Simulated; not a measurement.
# Tl2Sn8Mg2, r2SCAN with spin-orbit coupling: a self-consistent calculation at fixed positions

Program: an electronic-structure code (development build), plane waves with its own PAW datasets. The cell is a known structure type with other elements put in, at an estimated volume. It was generated, and needn't be a real material.

## Input

Lengths are in Å, energies in eV and positions fractional. Keys for the starting density, mixing and convergence are left out.

```yaml
crystal:
  lattice:
    - [0.0, 6.965045, 0.0]
    - [6.965045, 0.0, 0.0]
    - [3.482523, 3.482523, -5.77117]
  atoms:
    - { symbol: Tl, position: [0.25, 0.25, 0.5] }
    - { symbol: Tl, position: [0.75, 0.75, 0.5] }
    - { symbol: Sn, position: [0.70555, 0.51527, 0.27918] }
    - { symbol: Sn, position: [0.51527, 0.01527, 0.27918] }
    - { symbol: Sn, position: [0.01527, 0.20555, 0.27918] }
    - { symbol: Sn, position: [0.20555, 0.70555, 0.27918] }
    - { symbol: Sn, position: [0.79445, 0.29445, 0.72082] }
    - { symbol: Sn, position: [0.98473, 0.79445, 0.72082] }
    - { symbol: Sn, position: [0.48473, 0.98473, 0.72082] }
    - { symbol: Sn, position: [0.29445, 0.48473, 0.72082] }
    - { symbol: Mg, position: [0.0, 0.0, 0.0] }
    - { symbol: Mg, position: [0.5, 0.5, 0.0] }
kpoints:
  mp_grid: { grid: [3, 3, 3], shift: [0.0, 0.0, 0.0] }
magnetization:
  noncollinear: true
  spin_orbit: true
scf:
  occupations: { method: cold, width: 0.0228 }
hamiltonian:
  pseudopotentials: { kind: paw_fr }
  xc: r2scan
basis:
  ecutwfc: 500
```

## Result

- Free energy: -74926.4178 eV per cell, -6243.8681 eV per atom (its zero depends on the PAW datasets)
- Energy extrapolated to zero smearing: -74926.4167 eV per cell
- Valence electrons: 158
- k-points at the start of the run: 6
- Spin: spinor wavefunctions, with every site's spin moment under 0.01 μB

Electrons near each atom are the smooth valence density's integral over a sphere (radii in Å: Tl 1.40, Sn 1.40, Mg 1.40). The spheres may overlap, only waves up to 11 Å⁻¹ are summed, and the values aren't ionic charges.

| Atom | Electrons |
|---|---|
| Tl 1 | 11.64 |
| Tl 2 | 11.64 |
| Sn 3 | 12.27 |
| Sn 4 | 12.27 |
| Sn 5 | 12.27 |
| Sn 6 | 12.27 |
| Sn 7 | 12.27 |
| Sn 8 | 12.27 |
| Sn 9 | 12.27 |
| Sn 10 | 12.27 |
| Mg 11 | 8.96 |
| Mg 12 | 8.96 |

Long-wave Fourier components of the smooth valence density, as its integral over the cell times exp(-iG·r), in electrons:

| h k l | d, Å | Re | Im |
|---|---|---|---|
| 0 0 1 | 5.771 | -21.0 | 0.00 |
| 1 1 1 | 4.925 | 8.80 | 0.00 |
| 1 -1 0 | 4.925 | 8.80 | 0.00 |
| 1 1 0 | 3.746 | 2.96 | 0.00 |
| 1 -1 1 | 3.746 | 2.96 | 0.00 |
| 1 -1 -1 | 3.746 | 2.96 | 0.00 |
| 1 1 2 | 3.746 | 2.96 | 0.00 |
| 0 2 1 | 3.482 | 4.21 | 0.00 |
| 2 0 1 | 3.482 | 4.21 | 0.00 |
| 1 2 1 | 3.007 | 32.0 | 0.00 |
| 1 -2 0 | 3.007 | -32.0 | 0.00 |
| 2 1 1 | 3.007 | -32.0 | 0.00 |
| 2 -1 0 | 3.007 | 32.0 | 0.00 |
| 1 2 2 | 3.007 | 32.0 | 0.00 |

This state isn't known to be the ground state.
